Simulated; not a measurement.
# O4TmBi2I, r2SCAN +U: a self-consistent calculation at fixed positions

Program: an electronic-structure code (development build), plane waves with its own PAW datasets. The cell is a known structure type with other elements put in, at an estimated volume. It was generated, and needn't be a real material.

## Input

Lengths are in Å, energies in eV and positions fractional. Keys for the starting density, mixing and convergence are left out.

```yaml
crystal:
  lattice:
    - [3.857066, 0.0, 0.0]
    - [0.0, 3.857066, 0.0]
    - [0.0, 0.0, 9.435194]
  atoms:
    - { symbol: O, position: [0.5, 0.0, 0.855] }
    - { symbol: O, position: [0.0, 0.5, 0.855] }
    - { symbol: O, position: [0.5, 0.0, 0.145] }
    - { symbol: O, position: [0.0, 0.5, 0.145] }
    - { symbol: Tm, position: [0.0, 0.0, 0.0] }
    - { symbol: Bi, position: [0.5, 0.5, 0.7403] }
    - { symbol: Bi, position: [0.5, 0.5, 0.2597] }
    - { symbol: I, position: [0.0, 0.0, 0.5] }
kpoints:
  mp_grid: { grid: [5, 5, 2], shift: [0.0, 0.0, 0.0] }
magnetization:
  spin_polarized: true
  magnetic_field: 328.8
scf:
  occupations: { method: fermi_dirac, width: 0.0152 }
hamiltonian:
  pseudopotentials: { kind: paw }
  xc: r2scan
  hubbard:
    projectors: all-electron-ortho-atomic
    sites: [{ species: Tm, l: f, u_eff: 2.98 }]
basis:
  ecutwfc: 500
```

## Result

- Free energy: -47553.0252 eV per cell, -5944.1282 eV per atom (its zero depends on the PAW datasets)
- Energy extrapolated to zero smearing: -47553.0252 eV per cell
- Valence electrons: 94
- k-points at the start of the run: 26 (the crystal's symmetry wasn't imposed)
- Spin: collinear
- Total spin moment of the cell: about 2.0 μB

Electrons near each atom are the smooth valence density's integral over a sphere (radii in Å: O 0.95, Tm 1.40, Bi 1.40, I 1.40). The spheres may overlap, only waves up to 11 Å⁻¹ are summed, and the values aren't ionic charges. The spin moments are the program's own, from other spheres that don't overlap.

| Atom | Electrons | Spin moment, μB |
|---|---|---|
| O 1 | 5.74 | 0.01 |
| O 2 | 5.74 | 0.01 |
| O 3 | 5.74 | 0.01 |
| O 4 | 5.74 | 0.01 |
| Tm 5 | 20.75 | 1.97 |
| Bi 6 | 12.77 | 0.00 |
| Bi 7 | 12.77 | 0.00 |
| I 8 | 15.15 | 0.00 |

Eigenvalues of the Hubbard occupation matrices (spin up; spin down):

- Tm 5 4f: 1.00 1.00 1.00 1.00 1.00 1.00 1.00; 0.01 0.04 1.00 1.00 1.00 1.00 1.00

Long-wave Fourier components of the smooth valence density, as its integral over the cell times exp(-iG·r), in electrons:

| h k l | d, Å | Re | Im |
|---|---|---|---|
| 0 0 1 | 9.435 | 18.5 | 0.00 |
| 0 0 2 | 4.718 | 5.23 | 0.00 |
| 0 1 0 | 3.857 | 10.5 | 0.00 |
| 1 0 0 | 3.857 | 10.5 | 0.00 |
| 0 1 1 | 3.570 | 6.74 | 0.00 |
| 0 1 -1 | 3.570 | 6.74 | 0.00 |
| 1 0 1 | 3.570 | 6.73 | 0.00 |
| 1 0 -1 | 3.570 | 6.74 | 0.00 |
| 0 0 3 | 3.145 | -8.63 | 0.00 |
| 0 1 2 | 2.986 | 41.2 | 0.00 |
| 0 1 -2 | 2.986 | 41.2 | 0.00 |
| 1 0 2 | 2.986 | 41.1 | 0.00 |
| 1 0 -2 | 2.986 | 41.2 | 0.00 |
| 1 1 0 | 2.727 | 21.0 | 0.00 |

This state isn't known to be the ground state. An open f shell has many self-consistent states, and a run often ends in a higher one.
